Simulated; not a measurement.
# Fe2Ge2Ce, RPBE: a self-consistent calculation at fixed positions

Program: an electronic-structure code (development build), plane waves with its own PAW datasets. The cell is a known structure type with other elements put in, then strained and with its atoms displaced. It was generated, and needn't be a real material.

## Input

Lengths are in Å, energies in eV and positions fractional. Keys for the starting density, mixing and convergence are left out.

```yaml
crystal:
  lattice:
    - [0.056519, 4.123081, 0.002129]
    - [3.874656, 0.056519, 0.067972]
    - [1.875548, 2.08698, -4.970169]
  atoms:
    - { symbol: Fe, position: [0.764783, 0.276125, 0.482863] }
    - { symbol: Fe, position: [0.236378, 0.747257, 0.503573] }
    - { symbol: Ge, position: [0.369978, 0.396757, 0.248062] }
    - { symbol: Ge, position: [0.624347, 0.620254, 0.743424] }
    - { symbol: Ce, position: [0.966921, 0.050611, 0.994339] }
kpoints:
  mp_grid: { grid: [5, 5, 4], shift: [0.0, 0.5, 0.5] }
magnetization:
  spin_polarized: false
scf:
  occupations: { method: fermi_dirac }
  lower_state_search: "off"
hamiltonian:
  pseudopotentials: { kind: paw }
  xc: rpbe
basis:
  ecutwfc: 420
```

## Result

- Free energy: -24158.8062 eV per cell, -4831.7612 eV per atom (its zero depends on the PAW datasets)
- Energy extrapolated to zero smearing: -24158.6821 eV per cell
- Valence electrons: 72
- k-points at the start of the run: 50
- Spin: not polarised

Electrons near each atom are the smooth valence density's integral over a sphere (radii in Å: Fe 1.40, Ge 1.40, Ce 1.40). The spheres may overlap, only waves up to 11 Å⁻¹ are summed, and the values aren't ionic charges.

| Atom | Electrons |
|---|---|
| Fe 1 | 16.04 |
| Fe 2 | 16.03 |
| Ge 3 | 13.54 |
| Ge 4 | 13.51 |
| Ce 5 | 9.43 |

Long-wave Fourier components of the smooth valence density, as the integral over the cell of the density times exp(-iG·r), in electrons:

| h k l | d, Å | Re | Im |
|---|---|---|---|
| 0 0 1 | 5.003 | -20.2 | -0.91 |
| 1 0 0 | 3.812 | -6.62 | 1.08 |
| 1 0 1 | 3.811 | -9.81 | 0.87 |
| 0 1 0 | 3.655 | -12.9 | -0.90 |
| 0 1 1 | 3.568 | -7.09 | -1.35 |
| 1 1 1 | 2.863 | 0.75 | 0.29 |
| 1 -1 0 | 2.783 | -0.12 | 1.77 |
| 1 0 -1 | 2.593 | 13.0 | 0.62 |
| 1 0 2 | 2.592 | 15.1 | 1.79 |
| 0 1 -1 | 2.572 | 17.9 | -2.46 |
| 1 1 0 | 2.514 | 24.3 | -1.94 |
| 0 0 2 | 2.501 | 5.75 | 1.01 |
| 0 1 2 | 2.484 | 17.1 | -0.74 |
| 1 -1 1 | 2.459 | 23.8 | 3.93 |

This state isn't known to be the ground state. Spin polarisation was switched off, and a magnetic state may lie much lower.
